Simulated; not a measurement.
# Tb2Se2Ge2, a composed functional: a self-consistent calculation at fixed positions

Program: an electronic-structure code (development build), plane waves with its own PAW datasets. The cell is a known structure type with other elements put in, then strained and with its atoms displaced. It was generated, and needn't be a real material.

## Input

Lengths are in Å, energies in eV and positions fractional. Keys for the starting density, mixing and convergence are left out.

```yaml
crystal:
  lattice:
    - [3.89784, 0.050603, 0.060895]
    - [0.050603, 4.019336, -0.115801]
    - [0.135904, -0.258444, 8.7038]
  atoms:
    - { symbol: Tb, position: [0.998783, 0.525157, 0.265088] }
    - { symbol: Tb, position: [0.490609, 0.99152, 0.737919] }
    - { symbol: Se, position: [0.957186, 0.478079, 0.60979] }
    - { symbol: Se, position: [0.53288, 0.028597, 0.376149] }
    - { symbol: Ge, position: [0.027606, 0.989271, 0.013765] }
    - { symbol: Ge, position: [0.49248, 0.489354, 0.993968] }
kpoints:
  mp_grid: { grid: [5, 5, 2], shift: [0.5, 0.0, 0.0] }
magnetization:
  spin_polarized: false
scf:
  occupations: { method: fermi_dirac }
  lower_state_search: standard
hamiltonian:
  pseudopotentials: { kind: paw }
  xc: { exchange: r2scan, correlation: pbesol }
basis:
  ecutwfc: 500
```

## Result

- Free energy: -39517.5198 eV per cell, -6586.2533 eV per atom (its zero depends on the PAW datasets)
- Energy extrapolated to zero smearing: -39517.4584 eV per cell
- Valence electrons: 98
- k-points at the start of the run: 26
- Spin: not polarised

Electrons near each atom are the smooth valence density's integral over a sphere (radii in Å: Tb 1.40, Se 1.40, Ge 1.40). The spheres may overlap, only waves up to 11 Å⁻¹ are summed, and the values aren't ionic charges.

| Atom | Electrons |
|---|---|
| Tb 1 | 16.76 |
| Tb 2 | 16.72 |
| Se 3 | 15.12 |
| Se 4 | 15.13 |
| Ge 5 | 12.91 |
| Ge 6 | 12.90 |

Long-wave Fourier components of the smooth valence density, as its integral over the cell times exp(-iG·r), in electrons:

| h k l | d, Å | Re | Im |
|---|---|---|---|
| 0 0 1 | 8.689 | 0.87 | -1.62 |
| 0 0 2 | 4.345 | -3.13 | -0.33 |
| 0 1 0 | 4.013 | 0.04 | -1.11 |
| 1 0 0 | 3.895 | -0.30 | 2.81 |
| 0 1 -1 | 3.728 | -0.03 | -5.98 |
| 1 0 1 | 3.598 | -0.55 | -18.1 |
| 0 1 1 | 3.564 | 1.95 | 10.8 |
| 1 0 -1 | 3.512 | -1.42 | 4.77 |
| 0 1 -2 | 3.039 | -2.65 | -18.0 |
| 1 0 2 | 2.948 | 1.89 | -20.4 |
| 0 0 3 | 2.897 | 36.5 | 0.19 |
| 0 1 2 | 2.865 | -1.74 | 12.1 |
| 1 0 -2 | 2.855 | 1.35 | 18.1 |
| 1 1 0 | 2.834 | -22.6 | 0.29 |

This state isn't known to be the ground state.
